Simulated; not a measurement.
# Ba2Zn2Sb2, PBE: a self-consistent calculation at fixed positions

Program: an electronic-structure code (development build), plane waves with its own PAW datasets. The cell is a known structure type with other elements put in, then strained and with its atoms displaced. It was generated, and needn't be a real material.

## Input

Lengths are in Å, energies in eV and positions fractional. Keys for the starting density, mixing and convergence are left out.

```yaml
crystal:
  lattice:
    - [4.401176, 0.011977, 0.084376]
    - [-2.190215, 3.93297, 0.013997]
    - [0.195144, 0.150047, 10.181478]
  atoms:
    - { symbol: Ba, position: [0.046835, 0.020685, 0.994455] }
    - { symbol: Ba, position: [0.01621, 0.012432, 0.485509] }
    - { symbol: Zn, position: [0.34291, 0.69718, 0.752118] }
    - { symbol: Zn, position: [0.629013, 0.344843, 0.238037] }
    - { symbol: Sb, position: [0.337212, 0.664231, 0.24489] }
    - { symbol: Sb, position: [0.682988, 0.331209, 0.75903] }
kpoints:
  mp_grid: { grid: [5, 5, 2], shift: [0.5, 0.0, 0.0] }
magnetization:
  spin_polarized: false
scf:
  occupations: { method: fermi_dirac }
  lower_state_search: "off"
hamiltonian:
  pseudopotentials: { kind: paw }
  xc: pbe
basis:
  ecutwfc: 420
```

## Result

- Free energy: -31509.4185 eV per cell, -5251.5698 eV per atom (its zero depends on the PAW datasets)
- Energy extrapolated to zero smearing: -31509.3536 eV per cell
- Valence electrons: 74
- k-points at the start of the run: 26
- Spin: not polarised

Electrons near each atom are the smooth valence density's integral over a sphere (radii in Å: Ba 1.40, Zn 1.40, Sb 1.40). The spheres may overlap, only waves up to 11 Å⁻¹ are summed, and the values aren't ionic charges.

| Atom | Electrons |
|---|---|
| Ba 1 | 7.41 |
| Ba 2 | 7.39 |
| Zn 3 | 11.36 |
| Zn 4 | 11.43 |
| Sb 5 | 13.30 |
| Sb 6 | 13.28 |

Long-wave Fourier components of the smooth valence density, as its integral over the cell times exp(-iG·r), in electrons:

| h k l | d, Å | Re | Im |
|---|---|---|---|
| 0 0 1 | 10.173 | 2.33 | -0.49 |
| 0 0 2 | 5.086 | -32.0 | 0.97 |
| 0 1 0 | 3.938 | -9.25 | -0.09 |
| 1 0 0 | 3.848 | -12.1 | -2.36 |
| 1 -1 0 | 3.833 | -9.33 | -1.79 |
| 0 1 1 | 3.708 | 0.56 | 1.23 |
| 1 0 1 | 3.657 | -4.88 | 1.94 |
| 0 1 -1 | 3.637 | -2.24 | -3.11 |
| 1 -1 1 | 3.610 | 0.18 | -6.68 |
| 1 -1 -1 | 3.564 | -1.63 | 3.84 |
| 1 0 -1 | 3.544 | 2.48 | -2.32 |
| 0 0 3 | 3.391 | -4.78 | -0.82 |
| 0 1 2 | 3.158 | 24.4 | -0.39 |
| 1 0 2 | 3.141 | 26.2 | 0.63 |

This state isn't known to be the ground state.
